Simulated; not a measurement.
# Ce4As4Rh4, PBE: a self-consistent calculation at fixed positions

Program: an electronic-structure code (development build), plane waves with its own PAW datasets. The cell is strained, with displaced atoms. It was generated, and needn't be a real material.

## Input

Lengths are in Å, energies in eV and positions fractional. Keys for the starting density, mixing and convergence are left out.

```yaml
crystal:
  lattice:
    - [7.515874, -0.007254, 0.111949]
    - [-0.004147, 4.303017, 0.014035]
    - [0.109427, 0.023995, 7.413451]
  atoms:
    - { symbol: Ce, position: [0.99774, 0.231691, 0.721905] }
    - { symbol: Ce, position: [0.508651, 0.764016, 0.228252] }
    - { symbol: Ce, position: [0.4984, 0.256243, 0.771429] }
    - { symbol: Ce, position: [0.000468, 0.73976, 0.262503] }
    - { symbol: As, position: [0.237815, 0.250359, 0.089253] }
    - { symbol: As, position: [0.263609, 0.748574, 0.583591] }
    - { symbol: As, position: [0.734372, 0.247701, 0.416089] }
    - { symbol: As, position: [0.754635, 0.744707, 0.926086] }
    - { symbol: Rh, position: [0.28944, 0.250475, 0.421175] }
    - { symbol: Rh, position: [0.211836, 0.737392, 0.928027] }
    - { symbol: Rh, position: [0.777215, 0.265621, 0.060583] }
    - { symbol: Rh, position: [0.715586, 0.759435, 0.580039] }
kpoints:
  mp_grid: { grid: [3, 4, 3], shift: [0.5, 0.0, 0.0] }
magnetization:
  spin_polarized: false
scf:
  occupations: { method: fermi_dirac }
  lower_state_search: "off"
hamiltonian:
  pseudopotentials: { kind: paw }
  xc: pbe
basis:
  ecutwfc: 420
```

## Result

- Free energy: -71351.5619 eV per cell, -5945.9635 eV per atom (its zero depends on the PAW datasets)
- Energy extrapolated to zero smearing: -71351.3268 eV per cell
- Valence electrons: 176
- k-points at the start of the run: 19
- Spin: not polarised

Electrons near each atom are the smooth valence density's integral over a sphere (radii in Å: Ce 1.40, As 1.40, Rh 1.40). The spheres may overlap, only waves up to 11 Å⁻¹ are summed, and the values aren't ionic charges.

| Atom | Electrons |
|---|---|
| Ce 1 | 9.37 |
| Ce 2 | 9.41 |
| Ce 3 | 9.39 |
| Ce 4 | 9.38 |
| As 5 | 14.40 |
| As 6 | 14.36 |
| As 7 | 14.36 |
| As 8 | 14.52 |
| Rh 9 | 16.43 |
| Rh 10 | 16.41 |
| Rh 11 | 16.51 |
| Rh 12 | 16.41 |

Long-wave Fourier components of the smooth valence density, as its integral over the cell times exp(-iG·r), in electrons:

| h k l | d, Å | Re | Im |
|---|---|---|---|
| 1 0 0 | 7.513 | -1.90 | 0.91 |
| 0 0 1 | 7.411 | 1.45 | -0.18 |
| 1 0 1 | 5.356 | 8.65 | 1.64 |
| 1 0 -1 | 5.200 | 11.4 | 0.86 |
| 0 1 0 | 4.303 | -1.27 | 0.00 |
| 2 0 0 | 3.757 | -65.5 | -2.69 |
| 1 -1 0 | 3.737 | -0.33 | -0.42 |
| 0 1 1 | 3.732 | -23.2 | 1.31 |
| 1 1 0 | 3.731 | -0.90 | 1.37 |
| 0 1 -1 | 3.711 | 17.0 | 0.42 |
| 0 0 2 | 3.705 | 29.5 | -1.23 |
| 2 0 1 | 3.392 | 3.32 | -2.43 |
| 1 0 2 | 3.363 | -1.04 | 1.58 |
| 1 1 1 | 3.360 | 3.20 | 2.27 |

This state isn't known to be the ground state.
